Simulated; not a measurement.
# O6F2Re4Si2, a composed functional: a self-consistent calculation at fixed positions

Program: an electronic-structure code (development build), plane waves with its own PAW datasets. The cell is a known structure type with other elements put in, at an estimated volume. It was generated, and needn't be a real material.

## Input

Lengths are in Å, energies in eV and positions fractional. Keys for the starting density, mixing and convergence are left out.

```yaml
crystal:
  lattice:
    - [4.29827838, 2.48212059, 0.0]
    - [4.29827838, -2.48212059, 0.0]
    - [2.85726186, 0.0, -9.29924559]
  atoms:
    - { symbol: O, position: [0.0608, 0.9392, 0.25] }
    - { symbol: O, position: [0.9392, 0.0608, 0.75] }
    - { symbol: F, position: [0.5, 0.0, 0.0] }
    - { symbol: F, position: [0.0, 0.5, 0.5] }
    - { symbol: Re, position: [0.4378, 0.9356, 0.1814] }
    - { symbol: Re, position: [0.0644, 0.5622, 0.3186] }
    - { symbol: Re, position: [0.5622, 0.0644, 0.8186] }
    - { symbol: Re, position: [0.9356, 0.4378, 0.6814] }
    - { symbol: Si, position: [0.7503, 0.2497, 0.25] }
    - { symbol: Si, position: [0.2497, 0.7503, 0.75] }
    - { symbol: O, position: [0.5602, 0.7486, 0.7522] }
    - { symbol: O, position: [0.2514, 0.4398, 0.7478] }
    - { symbol: O, position: [0.4398, 0.2514, 0.2478] }
    - { symbol: O, position: [0.7486, 0.5602, 0.2522] }
kpoints:
  mp_grid: { grid: [4, 4, 2], shift: [0.5, 0.5, 0.5] }
magnetization:
  spin_polarized: false
scf:
  occupations: { method: fermi_dirac }
  lower_state_search: "off"
hamiltonian:
  pseudopotentials: { kind: paw }
  xc: { exchange: { rpw86: 0.41, b88: 0.59 }, correlation: pbe }
basis:
  ecutwfc: 420
```

## Result

- Free energy: -49976.7752 eV per cell, -3569.7697 eV per atom (its zero depends on the PAW datasets)
- Energy extrapolated to zero smearing: -49976.5553 eV per cell
- Valence electrons: 118
- k-points at the start of the run: 10
- Spin: not polarised

Electrons near each atom are the smooth valence density's integral over a sphere (radii in Å: O 0.95, F 0.96, Re 1.40, Si 1.40). The spheres may overlap, only waves up to 11 Å⁻¹ are summed, and the values aren't ionic charges.

| Atom | Electrons |
|---|---|
| O 1 | 6.22 |
| O 2 | 6.22 |
| F 3 | 7.21 |
| F 4 | 7.21 |
| Re 5 | 15.55 |
| Re 6 | 15.55 |
| Re 7 | 15.55 |
| Re 8 | 15.55 |
| Si 9 | 7.51 |
| Si 10 | 7.51 |
| O 11 | 6.18 |
| O 12 | 6.18 |
| O 13 | 6.18 |
| O 14 | 6.18 |

Long-wave Fourier components of the smooth valence density, as its integral over the cell times exp(-iG·r), in electrons:

| h k l | d, Å | Re | Im |
|---|---|---|---|
| 0 0 2 | 4.650 | -53.1 | 0.00 |
| 0 1 0 | 4.249 | -0.24 | 0.00 |
| 1 0 0 | 4.249 | -0.24 | 0.00 |
| 1 1 0 | 4.109 | -34.8 | 0.00 |
| 0 1 1 | 4.108 | 36.7 | 0.00 |
| 1 0 1 | 4.108 | -36.7 | 0.00 |
| 0 1 -1 | 3.660 | 18.5 | 0.00 |
| 1 0 -1 | 3.660 | -18.5 | 0.00 |
| 1 1 2 | 3.658 | -20.2 | 0.00 |
| 0 1 -2 | 2.923 | 0.33 | 0.00 |
| 1 0 -2 | 2.923 | 0.33 | 0.00 |
| 1 1 -2 | 2.709 | 15.6 | 0.00 |
| 0 1 3 | 2.708 | -16.2 | 0.00 |
| 1 0 3 | 2.708 | 16.2 | 0.00 |

This state isn't known to be the ground state.
